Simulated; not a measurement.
# Sr4Zn8, PBE: a self-consistent calculation at fixed positions

Program: an electronic-structure code (development build), plane waves with its own PAW datasets. The cell is strained, with displaced atoms. It was generated, and needn't be a real material.

## Input

Lengths are in Å, energies in eV and positions fractional. Keys for the starting density, mixing and convergence are left out.

```yaml
crystal:
  lattice:
    - [-2.370614, 3.812206, 3.818904]
    - [6.978178, 3.761718, 3.787544]
    - [2.329439, 3.793206, -3.825128]
  atoms:
    - { symbol: Sr, position: [0.28044, 0.022199, 0.198981] }
    - { symbol: Sr, position: [0.76754, 0.529256, 0.183188] }
    - { symbol: Sr, position: [0.213809, 0.473487, 0.797943] }
    - { symbol: Sr, position: [0.716326, 0.966064, 0.784126] }
    - { symbol: Zn, position: [0.11923, 0.158593, 0.598807] }
    - { symbol: Zn, position: [0.611371, 0.670821, 0.601035] }
    - { symbol: Zn, position: [0.734812, 0.164559, 0.234202] }
    - { symbol: Zn, position: [0.233905, 0.678435, 0.220853] }
    - { symbol: Zn, position: [0.380811, 0.32945, 0.402434] }
    - { symbol: Zn, position: [0.911618, 0.828193, 0.411146] }
    - { symbol: Zn, position: [0.757133, 0.351342, 0.748832] }
    - { symbol: Zn, position: [0.251249, 0.835275, 0.779924] }
kpoints:
  mp_grid: { grid: [3, 3, 4], shift: [0.5, 0.0, 0.5] }
magnetization:
  spin_polarized: false
scf:
  occupations: { method: fermi_dirac }
  lower_state_search: "off"
hamiltonian:
  pseudopotentials: { kind: paw }
  xc: pbe
basis:
  ecutwfc: 420
```

## Result

- Free energy: -40731.7147 eV per cell, -3394.3096 eV per atom (its zero depends on the PAW datasets)
- Energy extrapolated to zero smearing: -40731.5859 eV per cell
- Valence electrons: 136
- k-points at the start of the run: 18
- Spin: not polarised

Electrons near each atom are the smooth valence density's integral over a sphere (radii in Å: Sr 1.40, Zn 1.40). The spheres may overlap, only waves up to 11 Å⁻¹ are summed, and the values aren't ionic charges.

| Atom | Electrons |
|---|---|
| Sr 1 | 8.10 |
| Sr 2 | 8.07 |
| Sr 3 | 8.08 |
| Sr 4 | 8.10 |
| Zn 5 | 11.26 |
| Zn 6 | 11.26 |
| Zn 7 | 11.18 |
| Zn 8 | 11.26 |
| Zn 9 | 11.22 |
| Zn 10 | 11.27 |
| Zn 11 | 11.19 |
| Zn 12 | 11.30 |

Long-wave Fourier components of the smooth valence density, as its integral over the cell times exp(-iG·r), in electrons:

| h k l | d, Å | Re | Im |
|---|---|---|---|
| 0 1 0 | 7.947 | 0.58 | 2.38 |
| 1 0 0 | 5.533 | 0.87 | -1.94 |
| 0 1 1 | 5.487 | -2.23 | 0.78 |
| 0 0 1 | 5.390 | -20.8 | 1.32 |
| 1 1 0 | 5.381 | 17.1 | -0.84 |
| 1 0 -1 | 4.480 | 0.47 | -1.60 |
| 1 -1 0 | 4.002 | 1.47 | -4.85 |
| 1 -1 -1 | 3.997 | -20.1 | -1.36 |
| 0 2 0 | 3.974 | -15.0 | 1.57 |
| 0 2 1 | 3.963 | -1.61 | 2.95 |
| 0 1 -1 | 3.855 | -0.11 | 3.26 |
| 1 2 0 | 3.833 | 0.48 | 3.94 |
| 1 1 -1 | 3.814 | -15.0 | 0.62 |
| 1 1 1 | 3.803 | 28.3 | -2.99 |

This state isn't known to be the ground state.
